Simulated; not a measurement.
# Sb8Zn8, r2SCAN: a self-consistent calculation at fixed positions

Program: an electronic-structure code (development build), plane waves with its own PAW datasets. The cell is a known structure type with other elements put in, then strained and with its atoms displaced. It was generated, and needn't be a real material.

## Input

Lengths are in Å, energies in eV and positions fractional. Keys for the starting density, mixing and convergence are left out.

```yaml
crystal:
  lattice:
    - [6.08021, 0.014175, 0.038605]
    - [0.018223, 7.812745, 0.111597]
    - [0.051557, 0.115929, 8.269077]
  atoms:
    - { symbol: Sb, position: [0.132844, 0.073917, 0.099844] }
    - { symbol: Sb, position: [0.365547, 0.937202, 0.601718] }
    - { symbol: Sb, position: [0.641201, 0.4252, 0.899624] }
    - { symbol: Sb, position: [0.868236, 0.575798, 0.398769] }
    - { symbol: Sb, position: [0.866295, 0.922084, 0.900126] }
    - { symbol: Sb, position: [0.642795, 0.072341, 0.399353] }
    - { symbol: Sb, position: [0.366602, 0.566406, 0.097394] }
    - { symbol: Sb, position: [0.148539, 0.422165, 0.599549] }
    - { symbol: Zn, position: [0.543642, 0.616052, 0.630329] }
    - { symbol: Zn, position: [0.970933, 0.384092, 0.129572] }
    - { symbol: Zn, position: [0.043646, 0.882675, 0.36749] }
    - { symbol: Zn, position: [0.468603, 0.117451, 0.867261] }
    - { symbol: Zn, position: [0.457934, 0.375076, 0.363264] }
    - { symbol: Zn, position: [0.030726, 0.617232, 0.86135] }
    - { symbol: Zn, position: [0.959538, 0.116295, 0.634754] }
    - { symbol: Zn, position: [0.538278, 0.886284, 0.128445] }
kpoints:
  mp_grid: { grid: [3, 3, 2], shift: [0.0, 0.5, 0.5] }
magnetization:
  spin_polarized: false
scf:
  occupations: { method: fermi_dirac }
  lower_state_search: "off"
hamiltonian:
  pseudopotentials: { kind: paw }
  xc: r2scan
basis:
  ecutwfc: 500
```

## Result

- Free energy: -78598.7023 eV per cell, -4912.4189 eV per atom (its zero depends on the PAW datasets)
- Energy extrapolated to zero smearing: -78598.7013 eV per cell
- Valence electrons: 216
- k-points at the start of the run: 9
- Spin: not polarised

Electrons near each atom are the smooth valence density's integral over a sphere (radii in Å: Sb 1.40, Zn 1.40). The spheres may overlap, only waves up to 11 Å⁻¹ are summed, and the values aren't ionic charges.

| Atom | Electrons |
|---|---|
| Sb 1 | 13.23 |
| Sb 2 | 13.24 |
| Sb 3 | 13.25 |
| Sb 4 | 13.20 |
| Sb 5 | 13.24 |
| Sb 6 | 13.24 |
| Sb 7 | 13.23 |
| Sb 8 | 13.21 |
| Zn 9 | 11.13 |
| Zn 10 | 11.16 |
| Zn 11 | 11.17 |
| Zn 12 | 11.16 |
| Zn 13 | 11.18 |
| Zn 14 | 11.15 |
| Zn 15 | 11.17 |
| Zn 16 | 11.13 |

Long-wave Fourier components of the smooth valence density, as its integral over the cell times exp(-iG·r), in electrons:

| h k l | d, Å | Re | Im |
|---|---|---|---|
| 0 0 1 | 8.266 | 0.53 | 0.60 |
| 0 1 0 | 7.810 | 0.72 | -1.77 |
| 1 0 0 | 6.080 | 0.45 | 0.26 |
| 0 1 1 | 5.759 | -1.02 | 0.32 |
| 0 1 -1 | 5.599 | -0.43 | 0.15 |
| 1 0 1 | 4.927 | -1.04 | 0.62 |
| 1 0 -1 | 4.869 | 1.37 | 1.27 |
| 1 1 0 | 4.808 | -2.02 | 2.33 |
| 1 -1 0 | 4.787 | 1.75 | -0.93 |
| 1 1 1 | 4.206 | 5.31 | -1.09 |
| 1 -1 -1 | 4.156 | 2.92 | 0.49 |
| 0 0 2 | 4.133 | 19.5 | -0.07 |
| 1 -1 1 | 4.129 | 4.54 | 0.21 |
| 1 1 -1 | 4.108 | 3.56 | -0.49 |

This state isn't known to be the ground state.
